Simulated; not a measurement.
# Pd3LuB, a composed functional: a self-consistent calculation at fixed positions

Program: an electronic-structure code (development build), plane waves with its own PAW datasets. The cell matches entry 1511229 of the Crystallography Open Database, at 0.971 times its volume per atom.

## Input

Lengths are in Å, energies in eV and positions fractional. Keys for the starting density, mixing and convergence are left out.

```yaml
crystal:
  lattice:
    - [4.04944097, 0.0, 0.0]
    - [0.0, 4.04944097, 0.0]
    - [0.0, 0.0, 4.04944097]
  atoms:
    - { symbol: Pd, position: [0.0, 0.5, 0.5], spin: 1.0 }
    - { symbol: Pd, position: [0.5, 0.0, 0.5], spin: 1.0 }
    - { symbol: Pd, position: [0.5, 0.5, 0.0], spin: 1.0 }
    - { symbol: Lu, position: [0.0, 0.0, 0.0] }
    - { symbol: B, position: [0.5, 0.5, 0.5] }
kpoints:
  mp_grid: { grid: [3, 3, 3], shift: [0, 0, 0] }
magnetization:
  spin_polarized: true
scf:
  occupations: { method: fermi_dirac, width: 0.0641 }
hamiltonian:
  pseudopotentials: { kind: paw }
  xc: { exchange: pbe, correlation: pbe, exx: { coeff: 0.08 } }
basis:
  ecutwfc: 420
```

## Result

The hybrid ran on the mesh above. Its free energy and density were then corrected to a 5×5×5 mesh, by adding the change that a PBE run showed between the two meshes.

- Free energy: -35809.9712 eV per cell, -7161.9942 eV per atom (its zero depends on the PAW datasets)
- Valence electrons: 82
- k-points at the start of the run: 4
- Spin: collinear
- Total spin moment of the cell: about -0.9 μB

Electrons near each atom are the smooth valence density's integral over a sphere (radii in Å: Pd 1.40, Lu 1.40, B 1.15). The spheres may overlap, only waves up to 11 Å⁻¹ are summed, and the values aren't ionic charges. The spin moments are the program's own, from other spheres that don't overlap.

| Atom | Electrons | Spin moment, μB |
|---|---|---|
| Pd 1 | 17.85 | -0.13 |
| Pd 2 | 17.85 | -0.13 |
| Pd 3 | 17.85 | -0.13 |
| Lu 4 | 23.05 | -0.06 |
| B 5 | 3.72 | -0.10 |

Long-wave Fourier components of the smooth valence density, as its integral over the cell times exp(-iG·r), in electrons:

| h k l | d, Å | Re | Im |
|---|---|---|---|
| 0 0 1 | 4.049 | 3.87 | 0.00 |
| 0 1 0 | 4.049 | 3.87 | 0.00 |
| 1 0 0 | 4.049 | 3.87 | 0.00 |
| 0 1 1 | 2.863 | 6.73 | 0.00 |
| 0 1 -1 | 2.863 | 6.73 | 0.00 |
| 1 0 1 | 2.863 | 6.73 | 0.00 |
| 1 0 -1 | 2.863 | 6.73 | 0.00 |
| 1 1 0 | 2.863 | 6.73 | 0.00 |
| 1 -1 0 | 2.863 | 6.73 | 0.00 |
| 1 1 1 | 2.338 | 40.9 | 0.00 |
| 1 1 -1 | 2.338 | 40.9 | 0.00 |
| 1 -1 1 | 2.338 | 40.9 | 0.00 |
| 1 -1 -1 | 2.338 | 40.9 | 0.00 |
| 0 0 2 | 2.025 | 35.7 | 0.00 |

This state isn't known to be the ground state.
